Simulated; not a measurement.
# Br2Ag2Rb4, a composed functional: a self-consistent calculation at fixed positions

Program: an electronic-structure code (development build), plane waves with its own PAW datasets. The cell is a known structure type with other elements put in, then strained and with its atoms displaced. It was generated, and needn't be a real material.

## Input

Lengths are in Å, energies in eV and positions fractional. Keys for the starting density, mixing and convergence are left out.

```yaml
crystal:
  lattice:
    - [5.628153, 4.399548, 0.078473]
    - [5.573461, -4.330628, -0.001131]
    - [-0.046361, -0.06013, -6.724927]
  atoms:
    - { symbol: Br, position: [0.242341, 0.727465, 0.739422] }
    - { symbol: Br, position: [0.769753, 0.205374, 0.202421] }
    - { symbol: Ag, position: [0.531442, 0.525786, 0.935678] }
    - { symbol: Ag, position: [0.449531, 0.536678, 0.512174] }
    - { symbol: Rb, position: [0.692874, 0.939097, 0.736642] }
    - { symbol: Rb, position: [0.31707, 0.039823, 0.19521] }
    - { symbol: Rb, position: [0.946838, 0.673595, 0.271503] }
    - { symbol: Rb, position: [0.070131, 0.315466, 0.811013] }
kpoints:
  mp_grid: { grid: [3, 3, 3], shift: [0.5, 0.5, 0.5] }
magnetization:
  spin_polarized: false
scf:
  occupations: { method: fermi_dirac, width: 0.0227 }
  lower_state_search: "off"
hamiltonian:
  pseudopotentials: { kind: paw }
  xc: { exchange: r2scan, correlation: pbesol }
basis:
  ecutwfc: 500
```

## Result

- Free energy: -33964.2147 eV per cell, -4245.5268 eV per atom (its zero depends on the PAW datasets)
- Energy extrapolated to zero smearing: -33964.2145 eV per cell
- Valence electrons: 88
- k-points at the start of the run: 14
- Spin: not polarised

Electrons near each atom are the smooth valence density's integral over a sphere (radii in Å: Br 1.40, Ag 1.40, Rb 1.40). The spheres may overlap, only waves up to 11 Å⁻¹ are summed, and the values aren't ionic charges.

| Atom | Electrons |
|---|---|
| Br 1 | 6.31 |
| Br 2 | 6.08 |
| Ag 3 | 17.99 |
| Ag 4 | 18.08 |
| Rb 5 | 7.46 |
| Rb 6 | 7.46 |
| Rb 7 | 7.46 |
| Rb 8 | 7.46 |

Long-wave Fourier components of the smooth valence density, as its integral over the cell times exp(-iG·r), in electrons:

| h k l | d, Å | Re | Im |
|---|---|---|---|
| 1 0 0 | 6.926 | -24.9 | -2.41 |
| 0 1 0 | 6.844 | -26.0 | 7.65 |
| 0 0 1 | 6.724 | 3.65 | 8.23 |
| 1 1 0 | 5.600 | 24.6 | -2.69 |
| 1 0 -1 | 4.880 | -0.56 | 14.2 |
| 0 1 1 | 4.810 | -1.37 | -15.4 |
| 0 1 -1 | 4.783 | 6.41 | 2.32 |
| 1 0 1 | 4.771 | 3.71 | -1.89 |
| 1 -1 0 | 4.364 | 18.4 | 9.91 |
| 1 1 -1 | 4.332 | -3.86 | -16.8 |
| 1 1 1 | 4.274 | -2.10 | -3.67 |
| 1 -1 -1 | 3.691 | 18.8 | -14.9 |
| 1 -1 1 | 3.631 | -18.4 | 0.96 |
| 2 0 0 | 3.463 | 16.7 | 3.05 |

This state isn't known to be the ground state.
